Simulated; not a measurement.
# LuBi2Ag4Br, r2SCAN: a self-consistent calculation at fixed positions

Program: an electronic-structure code (development build), plane waves with its own PAW datasets. The cell is a known structure type with other elements put in, at an estimated volume. It was generated, and needn't be a real material.

## Input

Lengths are in Å, energies in eV and positions fractional. Keys for the starting density, mixing and convergence are left out.

```yaml
crystal:
  lattice:
    - [4.165376, 0.0, 0.0]
    - [0.0, 4.165376, 0.0]
    - [0.0, 0.0, 9.890707]
  atoms:
    - { symbol: Lu, position: [0.0, 0.0, 0.0] }
    - { symbol: Bi, position: [0.5, 0.5, 0.7293] }
    - { symbol: Bi, position: [0.5, 0.5, 0.2707] }
    - { symbol: Ag, position: [0.5, 0.0, 0.854] }
    - { symbol: Ag, position: [0.0, 0.5, 0.854] }
    - { symbol: Ag, position: [0.5, 0.0, 0.146] }
    - { symbol: Ag, position: [0.0, 0.5, 0.146] }
    - { symbol: Br, position: [0.0, 0.0, 0.5] }
kpoints:
  mp_grid: { grid: [4, 4, 2], shift: [0.0, 0.0, 0.5] }
magnetization:
  spin_polarized: false
scf:
  occupations: { method: fermi_dirac, width: 0.0991 }
  lower_state_search: "off"
hamiltonian:
  pseudopotentials: { kind: paw }
  xc: r2scan
basis:
  ecutwfc: 500
```

## Result

- Free energy: -72764.8892 eV per cell, -9095.6112 eV per atom (its zero depends on the PAW datasets)
- Energy extrapolated to zero smearing: -72764.8221 eV per cell
- Valence electrons: 138
- k-points at the start of the run: 6
- Spin: not polarised

Electrons near each atom are the smooth valence density's integral over a sphere (radii in Å: Lu 1.40, Bi 1.40, Ag 1.40, Br 1.40). The spheres may overlap, only waves up to 11 Å⁻¹ are summed, and the values aren't ionic charges.

| Atom | Electrons |
|---|---|
| Lu 1 | 23.68 |
| Bi 2 | 13.34 |
| Bi 3 | 13.34 |
| Ag 4 | 18.78 |
| Ag 5 | 18.78 |
| Ag 6 | 18.78 |
| Ag 7 | 18.78 |
| Br 8 | 6.04 |

Long-wave Fourier components of the smooth valence density, as its integral over the cell times exp(-iG·r), in electrons:

| h k l | d, Å | Re | Im |
|---|---|---|---|
| 0 0 1 | 9.891 | 57.9 | 0.00 |
| 0 0 2 | 4.945 | -12.3 | 0.00 |
| 0 1 0 | 4.165 | 3.77 | 0.00 |
| 1 0 0 | 4.165 | 3.77 | 0.00 |
| 0 1 1 | 3.839 | 17.8 | 0.00 |
| 0 1 -1 | 3.839 | 17.8 | 0.00 |
| 1 0 1 | 3.839 | 17.8 | 0.00 |
| 1 0 -1 | 3.839 | 17.8 | 0.00 |
| 0 0 3 | 3.297 | -28.3 | 0.00 |
| 0 1 2 | 3.186 | 37.2 | 0.00 |
| 0 1 -2 | 3.186 | 37.2 | 0.00 |
| 1 0 2 | 3.186 | 37.2 | 0.00 |
| 1 0 -2 | 3.186 | 37.2 | 0.00 |
| 1 1 0 | 2.945 | -14.4 | 0.00 |

This state isn't known to be the ground state.
